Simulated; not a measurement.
# Cl12Ir4, PBE: a self-consistent calculation at fixed positions

Program: an electronic-structure code (development build), plane waves with its own PAW datasets. The cell is a slab in vacuum. It was generated, and needn't be a real material.

## Input

Lengths are in Å, energies in eV and positions fractional. Keys for the starting density, mixing and convergence are left out.

```yaml
crystal:
  lattice:
    - [13.495715, 0.0, 0.0]
    - [-0.076825, 6.057079, 0.0]
    - [0.0, 0.0, 18.25686149]
  atoms:
    - { symbol: Cl, position: [0.043245, 0.218527, 0.41150599] }
    - { symbol: Cl, position: [0.923143, 0.583046, 0.51859309] }
    - { symbol: Cl, position: [0.389263, 0.940976, 0.41144671] }
    - { symbol: Cl, position: [0.248936, 0.230268, 0.53238531] }
    - { symbol: Cl, position: [0.693922, 0.427193, 0.58861797] }
    - { symbol: Cl, position: [0.8152, 0.08109, 0.47978058] }
    - { symbol: Cl, position: [0.338926, 0.723183, 0.59123804] }
    - { symbol: Cl, position: [0.47851, 0.421076, 0.45965345] }
    - { symbol: Ir, position: [0.981405, 0.904631, 0.45971273] }
    - { symbol: Ir, position: [0.187657, 0.881859, 0.58183572] }
    - { symbol: Ir, position: [0.750887, 0.734306, 0.53106551] }
    - { symbol: Ir, position: [0.54629, 0.737922, 0.41033912] }
    - { symbol: Cl, position: [0.02163, 0.039369, 0.58693437] }
    - { symbol: Cl, position: [0.151213, 0.746418, 0.47980416] }
    - { symbol: Cl, position: [0.707286, 0.603501, 0.40876197] }
    - { symbol: Cl, position: [0.585174, 0.886141, 0.52654558] }
kpoints:
  mp_grid: { grid: [2, 3, 1], shift: [0.5, 0.0, 0.0] }
magnetization:
  spin_polarized: false
scf:
  occupations: { method: fermi_dirac }
hamiltonian:
  pseudopotentials: { kind: paw }
  xc: pbe
basis:
  ecutwfc: 420
```

## Result

- Free energy: -60693.8596 eV per cell, -3793.3662 eV per atom (its zero depends on the PAW datasets)
- Energy extrapolated to zero smearing: -60693.6177 eV per cell
- Valence electrons: 152
- k-points at the start of the run: 3
- Spin: not polarised

Electrons near each atom are the smooth valence density's integral over a sphere (radii in Å: Cl 1.28, Ir 1.40). The spheres may overlap, only waves up to 11 Å⁻¹ are summed, and the values aren't ionic charges.

| Atom | Electrons |
|---|---|
| Cl 1 | 6.24 |
| Cl 2 | 6.21 |
| Cl 3 | 6.09 |
| Cl 4 | 6.07 |
| Cl 5 | 6.22 |
| Cl 6 | 6.16 |
| Cl 7 | 6.19 |
| Cl 8 | 6.13 |
| Ir 9 | 15.77 |
| Ir 10 | 15.98 |
| Ir 11 | 15.77 |
| Ir 12 | 15.74 |
| Cl 13 | 6.15 |
| Cl 14 | 6.39 |
| Cl 15 | 6.21 |
| Cl 16 | 6.18 |

Long-wave Fourier components of the smooth valence density, as its integral over the cell times exp(-iG·r), in electrons:

| h k l | d, Å | Re | Im |
|---|---|---|---|
| 0 0 1 | 18.257 | -137 | -1.83 |
| 1 0 0 | 13.495 | 7.34 | 7.47 |
| 1 0 1 | 10.852 | -0.73 | 0.05 |
| 1 0 -1 | 10.852 | -16.3 | -16.6 |
| 0 0 2 | 9.128 | 97.1 | 2.67 |
| 1 0 2 | 7.561 | -0.91 | -2.54 |
| 1 0 -2 | 7.561 | 23.6 | 23.1 |
| 2 0 0 | 6.747 | 1.17 | -15.3 |
| 2 0 1 | 6.329 | 1.47 | -7.80 |
| 2 0 -1 | 6.329 | -2.48 | 33.1 |
| 0 0 3 | 6.086 | -48.4 | -2.10 |
| 0 1 0 | 6.057 | 21.4 | 49.5 |
| 0 1 1 | 5.749 | -18.6 | -42.7 |
| 0 1 -1 | 5.749 | -20.4 | -46.6 |

This state isn't known to be the ground state.
